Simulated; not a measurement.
# Mg2Ba2Ge2, a composed functional: a self-consistent calculation at fixed positions

Program: an electronic-structure code (development build), plane waves with its own PAW datasets. The cell matches entry 9008328 of the Crystallography Open Database, at 1.012 times its volume per atom.

## Input

Lengths are in Å, energies in eV and positions fractional. Keys for the starting density, mixing and convergence are left out.

```yaml
crystal:
  lattice:
    - [4.657786, 0.0, 0.0]
    - [0.0, 4.657786, 0.0]
    - [0.0, 0.0, 7.950359]
  atoms:
    - { symbol: Mg, position: [0.0, 0.0, 0.0] }
    - { symbol: Mg, position: [0.5, 0.5, 0.0] }
    - { symbol: Ba, position: [0.5, 0.0, 0.661] }
    - { symbol: Ba, position: [0.0, 0.5, 0.339] }
    - { symbol: Ge, position: [0.5, 0.0, 0.205] }
    - { symbol: Ge, position: [0.0, 0.5, 0.795] }
kpoints:
  mp_grid: { grid: [4, 4, 3], shift: [0.5, 0.5, 0.0] }
magnetization:
  spin_polarized: false
scf:
  occupations: { method: gaussian, width: 0.0778 }
  lower_state_search: "off"
hamiltonian:
  pseudopotentials: { kind: paw }
  xc: { exchange: { slater: 0.75, rpbe: 0.25 }, correlation: pbesol }
basis:
  ecutwfc: 420
```

## Result

- Free energy: -23811.2147 eV per cell, -3968.5358 eV per atom (its zero depends on the PAW datasets)
- Energy extrapolated to zero smearing: -23811.2147 eV per cell
- Valence electrons: 68
- k-points at the start of the run: 6
- Spin: not polarised

Electrons near each atom are the smooth valence density's integral over a sphere (radii in Å: Mg 1.40, Ba 1.40, Ge 1.40). The spheres may overlap, only waves up to 11 Å⁻¹ are summed, and the values aren't ionic charges.

| Atom | Electrons |
|---|---|
| Mg 1 | 8.93 |
| Mg 2 | 8.93 |
| Ba 3 | 7.34 |
| Ba 4 | 7.34 |
| Ge 5 | 12.85 |
| Ge 6 | 12.85 |

Long-wave Fourier components of the smooth valence density, as its integral over the cell times exp(-iG·r), in electrons:

| h k l | d, Å | Re | Im |
|---|---|---|---|
| 0 0 1 | 7.950 | 17.3 | 0.00 |
| 0 1 1 | 4.019 | 0.00 | -12.8 |
| 0 1 -1 | 4.019 | 0.00 | 12.8 |
| 1 0 1 | 4.019 | 0.00 | 12.8 |
| 1 0 -1 | 4.019 | 0.00 | -12.8 |
| 0 0 2 | 3.975 | -7.83 | 0.00 |
| 1 1 0 | 3.294 | -13.7 | 0.00 |
| 1 -1 0 | 3.294 | -13.7 | 0.00 |
| 1 1 1 | 3.043 | 12.6 | 0.00 |
| 1 1 -1 | 3.043 | 12.6 | 0.00 |
| 1 -1 1 | 3.043 | 12.6 | 0.00 |
| 1 -1 -1 | 3.043 | 12.6 | 0.00 |
| 0 1 2 | 3.024 | 0.00 | -16.6 |
| 0 1 -2 | 3.024 | 0.00 | 16.6 |

This state isn't known to be the ground state.
